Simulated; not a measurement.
# Rb2F6Cs2, HSE06: a self-consistent calculation at fixed positions

Program: an electronic-structure code (development build), plane waves with its own PAW datasets. The cell is a known structure type with other elements put in, then strained and with its atoms displaced. It was generated, and needn't be a real material.

## Input

Lengths are in Å, energies in eV and positions fractional. Keys for the starting density, mixing and convergence are left out.

```yaml
crystal:
  lattice:
    - [0.018183, 4.780745, 4.783313]
    - [4.858793, 0.003862, 4.797635]
    - [4.94966, 4.885933, -0.087005]
  atoms:
    - { symbol: Rb, position: [0.500094, 0.497413, 0.510061] }
    - { symbol: F, position: [0.760828, 0.244047, 0.230317] }
    - { symbol: F, position: [0.23364, 0.773882, 0.219413] }
    - { symbol: F, position: [0.218153, 0.763457, 0.773584] }
    - { symbol: F, position: [0.767414, 0.230782, 0.764504] }
    - { symbol: F, position: [0.23222, 0.219966, 0.78287] }
    - { symbol: F, position: [0.7703, 0.771119, 0.220102] }
    - { symbol: Rb, position: [0.000199, 0.986033, 0.016548] }
    - { symbol: Cs, position: [0.236295, 0.259868, 0.2572] }
    - { symbol: Cs, position: [0.762441, 0.735834, 0.742791] }
kpoints:
  mp_grid: { grid: [2, 2, 2], shift: [0, 0, 0] }
magnetization:
  spin_polarized: false
scf:
  occupations: { method: fermi_dirac }
hamiltonian:
  pseudopotentials: { kind: paw }
  xc: hse06
basis:
  ecutwfc: 420
```

## Result

The hybrid ran on the mesh above. Its free energy and density were then corrected to a 3×3×3 mesh, by adding the change that a PBE run showed between the two meshes.

- Free energy: -22740.1284 eV per cell, -2274.0128 eV per atom (its zero depends on the PAW datasets)
- Valence electrons: 78
- k-points at the start of the run: 8
- Spin: not polarised

Electrons near each atom are the smooth valence density's integral over a sphere (radii in Å: Rb 1.40, F 0.96, Cs 1.40). The spheres may overlap, only waves up to 11 Å⁻¹ are summed, and the values aren't ionic charges.

| Atom | Electrons |
|---|---|
| Rb 1 | 7.52 |
| F 2 | 6.65 |
| F 3 | 6.65 |
| F 4 | 6.65 |
| F 5 | 6.63 |
| F 6 | 6.63 |
| F 7 | 6.64 |
| Rb 8 | 7.76 |
| Cs 9 | 6.68 |
| Cs 10 | 6.68 |

Long-wave Fourier components of the smooth valence density, as its integral over the cell times exp(-iG·r), in electrons:

| h k l | d, Å | Re | Im |
|---|---|---|---|
| 0 0 1 | 5.713 | 5.74 | -0.18 |
| 1 1 1 | 5.578 | 3.91 | 0.32 |
| 0 1 0 | 5.573 | 3.77 | 0.44 |
| 1 0 0 | 5.550 | 5.79 | 0.12 |
| 0 1 1 | 4.894 | 14.8 | 0.62 |
| 1 1 0 | 4.833 | 15.1 | 0.51 |
| 1 0 1 | 4.830 | 14.9 | -1.21 |
| 1 1 2 | 3.476 | 6.17 | -2.14 |
| 1 0 -1 | 3.464 | 6.56 | -0.71 |
| 0 1 -1 | 3.452 | 6.76 | 1.59 |
| 1 2 1 | 3.414 | 5.79 | 0.10 |
| 1 -1 0 | 3.400 | 5.79 | -2.14 |
| 2 1 1 | 3.381 | 5.80 | 0.62 |
| 0 1 2 | 2.980 | 1.46 | 0.33 |

This state isn't known to be the ground state.
